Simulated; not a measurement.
# N2F6H6Si2, a composed functional: a self-consistent calculation at fixed positions

Program: an electronic-structure code (development build), plane waves with its own PAW datasets. The cell is a known structure type with other elements put in, at an estimated volume. It was generated, and needn't be a real material.

## Input

Lengths are in Å, energies in eV and positions fractional. Keys for the starting density, mixing and convergence are left out.

```yaml
crystal:
  lattice:
    - [-5.447716, 0.0, 0.0]
    - [0.0, -5.447716, 0.0]
    - [0.0, 2.723858, 4.934554]
  atoms:
    - { symbol: "N", position: [0.769, 0.34, 0.18] }
    - { symbol: "N", position: [0.231, 0.84, 0.18] }
    - { symbol: F, position: [0.7237, 0.958, 0.416] }
    - { symbol: F, position: [0.2763, 0.458, 0.416] }
    - { symbol: F, position: [0.5, 0.4076, 0.8152] }
    - { symbol: F, position: [0.5, 0.9076, 0.8152] }
    - { symbol: H, position: [0.717293, 0.545503, 0.270156] }
    - { symbol: H, position: [0.282707, 0.724653, 0.270156] }
    - { symbol: H, position: [0.282707, 0.045503, 0.270156] }
    - { symbol: H, position: [0.717293, 0.224653, 0.270156] }
    - { symbol: Si, position: [0.7495, 0.1532, 0.8064] }
    - { symbol: Si, position: [0.2505, 0.6532, 0.8064] }
    - { symbol: H, position: [0.935, 0.367, 0.234] }
    - { symbol: H, position: [0.065, 0.867, 0.234] }
    - { symbol: F, position: [0.0, 0.3878, 0.7756] }
    - { symbol: F, position: [0.0, 0.8878, 0.7756] }
kpoints:
  mp_grid: { grid: [4, 4, 4], shift: [0.5, 0.0, 0.0] }
magnetization:
  spin_polarized: false
scf:
  occupations: { method: fermi_dirac }
  lower_state_search: "off"
hamiltonian:
  pseudopotentials: { kind: paw }
  xc: { exchange: { slater: 0.37, b88: 0.63 }, correlation: pbe }
basis:
  ecutwfc: 420
```

## Result

- Free energy: -6901.7039 eV per cell, -431.3565 eV per atom (its zero depends on the PAW datasets)
- Energy extrapolated to zero smearing: -6901.6854 eV per cell
- Valence electrons: 66
- k-points at the start of the run: 14
- Spin: not polarised

Electrons near each atom are the smooth valence density's integral over a sphere (radii in Å: N 1.02, F 0.96, H 0.66, Si 1.40). The spheres may overlap, only waves up to 11 Å⁻¹ are summed, and the values aren't ionic charges.

| Atom | Electrons |
|---|---|
| N 1 | 5.68 |
| N 2 | 5.68 |
| F 3 | 6.69 |
| F 4 | 6.69 |
| F 5 | 6.73 |
| F 6 | 6.73 |
| H 7 | 0.93 |
| H 8 | 0.93 |
| H 9 | 0.93 |
| H 10 | 0.93 |
| Si 11 | 4.39 |
| Si 12 | 4.39 |
| H 13 | 1.11 |
| H 14 | 1.11 |
| F 15 | 6.72 |
| F 16 | 6.72 |

Long-wave Fourier components of the smooth valence density, as its integral over the cell times exp(-iG·r), in electrons:

| h k l | d, Å | Re | Im |
|---|---|---|---|
| 1 0 0 | 5.448 | -0.33 | 0.00 |
| 0 0 1 | 4.935 | 1.01 | 9.84 |
| 1 0 1 | 3.657 | -0.55 | 0.35 |
| 1 0 -1 | 3.657 | -0.55 | -0.35 |
| 1 1 0 | 3.588 | 7.00 | 7.45 |
| 1 1 -1 | 3.588 | 7.00 | -7.45 |
| 1 -1 0 | 3.588 | -7.00 | 7.45 |
| 1 -1 1 | 3.588 | -7.00 | -7.45 |
| 0 2 -1 | 2.724 | 2.06 | 0.00 |
| 2 0 0 | 2.724 | 2.00 | 0.00 |
| 1 1 1 | 2.502 | 4.91 | -12.6 |
| 1 1 -2 | 2.502 | 4.91 | 12.6 |
| 1 -1 2 | 2.502 | -4.91 | 12.6 |
| 1 -1 -1 | 2.502 | -4.91 | -12.6 |

This state isn't known to be the ground state.
